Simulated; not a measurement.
# SrScTe2, r2SCAN: a self-consistent calculation at fixed positions

Program: an electronic-structure code (development build), plane waves with its own PAW datasets. The cell is a known structure type with other elements put in, at an estimated volume, with no exact symmetry. It was generated, and needn't be a real material.

## Input

Lengths are in Å, energies in eV and positions fractional. Keys for the starting density, mixing and convergence are left out.

```yaml
crystal:
  lattice:
    - [4.43901986, 0.04755323, -0.06820303]
    - [-2.17832814, 3.79620734, 0.03474434]
    - [-2.32713281, 1.25087257, 7.88082534]
  atoms:
    - { symbol: Sr, position: [0.97585, 0.00394, 0.998395] }
    - { symbol: Sc, position: [0.481545, 0.513196, 0.516941] }
    - { symbol: Te, position: [0.225432, 0.676174, 0.705561] }
    - { symbol: Te, position: [0.704681, 0.187272, 0.286366] }
kpoints:
  mp_grid: { grid: [5, 5, 3], shift: [0.5, 0.5, 0.5] }
magnetization:
  spin_polarized: false
scf:
  occupations: { method: fermi_dirac }
  lower_state_search: "off"
hamiltonian:
  pseudopotentials: { kind: paw }
  xc: r2scan
basis:
  ecutwfc: 500
```

## Result

- Free energy: -19691.0006 eV per cell, -4922.7501 eV per atom (its zero depends on the PAW datasets)
- Energy extrapolated to zero smearing: -19690.9494 eV per cell
- Valence electrons: 53
- k-points at the start of the run: 38
- Spin: not polarised

Electrons near each atom are the smooth valence density's integral over a sphere (radii in Å: Sr 1.40, Sc 1.40, Te 1.40). The spheres may overlap, only waves up to 11 Å⁻¹ are summed, and the values aren't ionic charges.

| Atom | Electrons |
|---|---|
| Sr 1 | 7.99 |
| Sc 2 | 9.43 |
| Te 3 | 14.30 |
| Te 4 | 14.21 |

Long-wave Fourier components of the smooth valence density, as its integral over the cell times exp(-iG·r), in electrons:

| h k l | d, Å | Re | Im |
|---|---|---|---|
| 0 0 1 | 7.844 | -8.63 | 0.92 |
| 0 0 2 | 3.922 | -6.85 | -2.52 |
| 1 0 0 | 3.805 | -3.11 | -0.30 |
| 0 1 0 | 3.769 | -2.31 | 0.15 |
| 1 -1 -1 | 3.768 | 6.25 | -3.11 |
| 1 0 -1 | 3.708 | -7.97 | -1.65 |
| 0 1 1 | 3.634 | -6.19 | -10.8 |
| 1 -1 0 | 3.589 | -8.69 | 6.96 |
| 1 -1 -2 | 3.232 | 26.9 | -0.76 |
| 0 1 -1 | 3.202 | 29.4 | 7.58 |
| 1 0 1 | 3.196 | 30.4 | 5.58 |
| 1 0 -2 | 3.030 | 8.78 | 0.29 |
| 0 1 2 | 2.967 | 7.14 | 6.28 |
| 1 -1 1 | 2.919 | 0.98 | -0.30 |

This state isn't known to be the ground state.
